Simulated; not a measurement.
# NaCrSe2, r2SCAN: a self-consistent calculation at fixed positions

Program: an electronic-structure code (development build), plane waves with its own PAW datasets. The cell is strained, with displaced atoms. It was generated, and needn't be a real material.

## Input

Lengths are in Å, energies in eV and positions fractional. Keys for the starting density, mixing and convergence are left out.

```yaml
crystal:
  lattice:
    - [1.846028, 3.307137, 0.046498]
    - [-1.799325, 3.280173, 0.079393]
    - [-0.075021, -2.064403, 6.47967]
  atoms:
    - { symbol: Na, position: [0.489026, 0.445931, 0.494142] }
    - { symbol: Cr, position: [0.944313, 0.010366, 0.019639] }
    - { symbol: Se, position: [0.285596, 0.240978, 0.805154] }
    - { symbol: Se, position: [0.75083, 0.711968, 0.248309] }
kpoints:
  mp_grid: { grid: [6, 6, 3], shift: [0.5, 0.5, 0.0] }
magnetization:
  spin_polarized: false
scf:
  occupations: { method: fermi_dirac }
  lower_state_search: "off"
hamiltonian:
  pseudopotentials: { kind: paw }
  xc: r2scan
basis:
  ecutwfc: 500
```

## Result

- Free energy: -15829.2992 eV per cell, -3957.3248 eV per atom (its zero depends on the PAW datasets)
- Energy extrapolated to zero smearing: -15829.1921 eV per cell
- Valence electrons: 55
- k-points at the start of the run: 54
- Spin: not polarised

Electrons near each atom are the smooth valence density's integral over a sphere (radii in Å: Na 1.40, Cr 1.40, Se 1.40). The spheres may overlap, only waves up to 11 Å⁻¹ are summed, and the values aren't ionic charges.

| Atom | Electrons |
|---|---|
| Na 1 | 8.42 |
| Cr 2 | 13.19 |
| Se 3 | 15.15 |
| Se 4 | 15.18 |

Long-wave Fourier components of the smooth valence density, as the integral over the cell of the density times exp(-iG·r), in electrons:

| h k l | d, Å | Re | Im |
|---|---|---|---|
| 0 0 1 | 6.517 | 9.44 | -2.74 |
| 0 0 2 | 3.259 | -4.00 | 5.24 |
| 1 1 -1 | 3.225 | 3.10 | 1.48 |
| 1 0 0 | 3.168 | -0.15 | 3.17 |
| 1 1 0 | 3.157 | -6.66 | 4.72 |
| 0 1 0 | 3.145 | 1.19 | -3.19 |
| 1 0 -1 | 3.046 | -6.93 | 3.38 |
| 0 1 -1 | 2.983 | -4.98 | -4.25 |
| 0 1 1 | 2.702 | 34.0 | 0.30 |
| 1 0 1 | 2.686 | 33.3 | -2.74 |
| 1 1 -2 | 2.682 | 31.9 | 13.6 |
| 1 1 1 | 2.568 | -4.51 | -0.33 |
| 1 0 -2 | 2.477 | -3.94 | 3.60 |
| 0 1 -2 | 2.421 | -2.30 | -2.45 |

This state isn't known to be the ground state. Spin polarisation was switched off, and a magnetic state may lie much lower.
